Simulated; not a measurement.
# N4, PBE: a self-consistent calculation at fixed positions

Program: an electronic-structure code (development build), plane waves with its own PAW datasets. The cell matches entry 1531482 of the Crystallography Open Database, at 1.004 times its volume per atom.

## Input

Lengths are in Å, energies in eV and positions fractional. Keys for the starting density, mixing and convergence are left out.

```yaml
crystal:
  lattice:
    - [3.545321, 0.0, 0.0]
    - [0.0, 4.754795, 0.0]
    - [0.0, 0.0, 7.882607]
  atoms:
    - { symbol: "N", position: [0.6348, 0.0205, 0.25] }
    - { symbol: "N", position: [0.3652, 0.9795, 0.75] }
    - { symbol: "N", position: [0.1348, 0.4795, 0.75] }
    - { symbol: "N", position: [0.8652, 0.5205, 0.25] }
kpoints:
  mp_grid: { grid: [5, 4, 3], shift: [0.0, 0.0, 0.5] }
magnetization:
  spin_polarized: false
scf:
  occupations: { method: methfessel_paxton, width: 0.1152 }
  lower_state_search: "off"
hamiltonian:
  pseudopotentials: { kind: paw }
  xc: pbe
basis:
  ecutwfc: 420
```

## Result

- Free energy: -1509.8999 eV per cell, -377.4750 eV per atom (its zero depends on the PAW datasets)
- Energy extrapolated to zero smearing: -1509.8992 eV per cell
- Valence electrons: 20
- k-points at the start of the run: 18
- Spin: not polarised

Electrons near each atom are the smooth valence density's integral over a sphere (radii in Å: N 1.02). The spheres may overlap, only waves up to 11 Å⁻¹ are summed, and the values aren't ionic charges.

| Atom | Electrons |
|---|---|
| N 1 | 3.94 |
| N 2 | 3.94 |
| N 3 | 3.94 |
| N 4 | 3.94 |

Long-wave Fourier components of the smooth valence density, as its integral over the cell times exp(-iG·r), in electrons:

| h k l | d, Å | Re | Im |
|---|---|---|---|
| 0 0 2 | 3.941 | -14.9 | 0.00 |
| 1 0 1 | 3.233 | 9.85 | 0.00 |
| 1 0 -1 | 3.233 | -9.85 | 0.00 |
| 1 1 0 | 2.842 | -7.67 | 0.00 |
| 1 -1 0 | 2.842 | -7.67 | 0.00 |
| 1 1 1 | 2.674 | 0.93 | 0.00 |
| 1 1 -1 | 2.674 | -0.93 | 0.00 |
| 1 -1 1 | 2.674 | -0.93 | 0.00 |
| 1 -1 -1 | 2.674 | 0.93 | 0.00 |
| 0 2 0 | 2.377 | 9.08 | 0.00 |
| 1 1 2 | 2.305 | 6.05 | 0.00 |
| 1 1 -2 | 2.305 | 6.05 | 0.00 |
| 1 -1 2 | 2.305 | 6.05 | 0.00 |
| 1 -1 -2 | 2.305 | 6.05 | 0.00 |

This state isn't known to be the ground state.
